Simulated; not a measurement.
# RuMn3N, revPBE0: a self-consistent calculation at fixed positions

Program: an electronic-structure code (development build), plane waves with its own PAW datasets. The cell is a known structure type with other elements put in, at an estimated volume. It was generated, and needn't be a real material.

## Input

Lengths are in Å, energies in eV and positions fractional. Keys for the starting density, mixing and convergence are left out.

```yaml
crystal:
  lattice:
    - [3.93701613, 0.0, 0.0]
    - [0.0, 3.93701613, 0.0]
    - [0.0, 0.0, 3.93701613]
  atoms:
    - { symbol: Ru, position: [0.0, 0.0, 0.0], spin: 2.0 }
    - { symbol: Mn, position: [0.0, 0.5, 0.5], spin: 4.5 }
    - { symbol: Mn, position: [0.5, 0.0, 0.5], spin: 4.5 }
    - { symbol: Mn, position: [0.5, 0.5, 0.0], spin: 4.5 }
    - { symbol: "N", position: [0.5, 0.5, 0.5], spin: 0.0 }
kpoints:
  mp_grid: { grid: [3, 3, 3], shift: [0, 0, 0] }
magnetization:
  spin_polarized: true
scf:
  occupations: { method: fermi_dirac }
hamiltonian:
  pseudopotentials: { kind: paw }
  xc: revpbe0
basis:
  ecutwfc: 420
```

## Result

The hybrid ran on the mesh above. Its free energy and density were then corrected to a 5×5×5 mesh, by adding the change that a revPBE run showed between the two meshes.

- Free energy: -17971.5568 eV per cell, -3594.3114 eV per atom (its zero depends on the PAW datasets)
- Valence electrons: 66
- Spin: collinear
- Total spin moment of the cell: about 4.2 μB

Electrons near each atom are the smooth valence density's integral over a sphere (radii in Å: Ru 1.40, Mn 1.40, N 1.02). The spheres may overlap, only waves up to 11 Å⁻¹ are summed, and the values aren't ionic charges. The spin moments are the program's own, from other spheres that don't overlap.

| Atom | Electrons | Spin moment, μB |
|---|---|---|
| Ru 1 | 15.17 | 0.81 |
| Mn 2 | 14.81 | -3.35 |
| Mn 3 | 14.79 | 3.48 |
| Mn 4 | 14.79 | 3.48 |
| N 5 | 5.22 | -0.04 |

Long-wave Fourier components of the smooth valence density, as its integral over the cell times exp(-iG·r), in electrons:

| h k l | d, Å | Re | Im |
|---|---|---|---|
| 0 0 1 | 3.937 | -3.95 | 0.00 |
| 0 1 0 | 3.937 | -3.95 | 0.00 |
| 1 0 0 | 3.937 | -3.94 | 0.00 |
| 0 1 1 | 2.784 | 2.31 | 0.00 |
| 0 1 -1 | 2.784 | 2.31 | 0.00 |
| 1 0 1 | 2.784 | 2.31 | 0.00 |
| 1 0 -1 | 2.784 | 2.31 | 0.00 |
| 1 1 0 | 2.784 | 2.31 | 0.00 |
| 1 -1 0 | 2.784 | 2.31 | 0.00 |
| 1 1 1 | 2.273 | 29.7 | 0.00 |
| 1 1 -1 | 2.273 | 29.7 | 0.00 |
| 1 -1 1 | 2.273 | 29.7 | 0.00 |
| 1 -1 -1 | 2.273 | 29.7 | 0.00 |
| 0 0 2 | 1.968 | 29.8 | 0.00 |

This state isn't known to be the ground state.
